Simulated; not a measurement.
# Sn3FeSr, r2SCAN: a self-consistent calculation at fixed positions

Program: an electronic-structure code (development build), plane waves with its own PAW datasets. The cell is disordered. It was generated, and needn't be a real material.

## Input

Lengths are in Å, energies in eV and positions fractional. Keys for the starting density, mixing and convergence are left out.

```yaml
crystal:
  lattice:
    - [5.026815, -0.13287, -0.486024]
    - [0.111337, 4.710193, -3.761672]
    - [0.083218, 1.427225, 4.411647]
  atoms:
    - { symbol: Sn, position: [0.204037, 0.289679, 0.974555] }
    - { symbol: Sn, position: [0.707376, 0.499181, 0.215546] }
    - { symbol: Sn, position: [0.634972, 0.213715, 0.579376] }
    - { symbol: Fe, position: [0.609336, 0.772316, 0.829911] }
    - { symbol: Sr, position: [0.13532, 0.887761, 0.27207] }
kpoints:
  mp_grid: { grid: [4, 3, 4], shift: [0.0, 0.0, 0.0] }
magnetization:
  spin_polarized: false
scf:
  occupations: { method: fermi_dirac }
  lower_state_search: "off"
hamiltonian:
  pseudopotentials: { kind: paw }
  xc: r2scan
basis:
  ecutwfc: 500
```

## Result

- Free energy: -26153.2391 eV per cell, -5230.6478 eV per atom (its zero depends on the PAW datasets)
- Energy extrapolated to zero smearing: -26153.1167 eV per cell
- Valence electrons: 68
- k-points at the start of the run: 26
- Spin: not polarised

Electrons near each atom are the smooth valence density's integral over a sphere (radii in Å: Sn 1.40, Fe 1.40, Sr 1.40). The spheres may overlap, only waves up to 11 Å⁻¹ are summed, and the values aren't ionic charges.

| Atom | Electrons |
|---|---|
| Sn 1 | 12.32 |
| Sn 2 | 12.38 |
| Sn 3 | 12.30 |
| Fe 4 | 15.20 |
| Sr 5 | 8.12 |

Long-wave Fourier components of the smooth valence density, as its integral over the cell times exp(-iG·r), in electrons:

| h k l | d, Å | Re | Im |
|---|---|---|---|
| 0 1 0 | 5.639 | -4.11 | -3.55 |
| 1 0 0 | 5.033 | -13.3 | 12.0 |
| 0 0 1 | 4.330 | 8.95 | 1.80 |
| 0 1 -1 | 4.221 | -5.44 | -2.86 |
| 1 1 0 | 3.814 | -5.20 | -11.4 |
| 1 -1 0 | 3.698 | 9.07 | -3.72 |
| 1 0 -1 | 3.394 | 6.28 | 3.49 |
| 1 1 -1 | 3.383 | -12.6 | 1.76 |
| 1 0 1 | 3.181 | -1.85 | -19.2 |
| 1 -1 1 | 3.103 | -3.17 | 12.2 |
| 0 1 1 | 2.969 | -6.97 | 10.6 |
| 0 2 -1 | 2.865 | -6.96 | 29.7 |
| 0 2 0 | 2.819 | -15.9 | 7.53 |
| 1 -1 -1 | 2.590 | 31.7 | 8.86 |

This state isn't known to be the ground state.
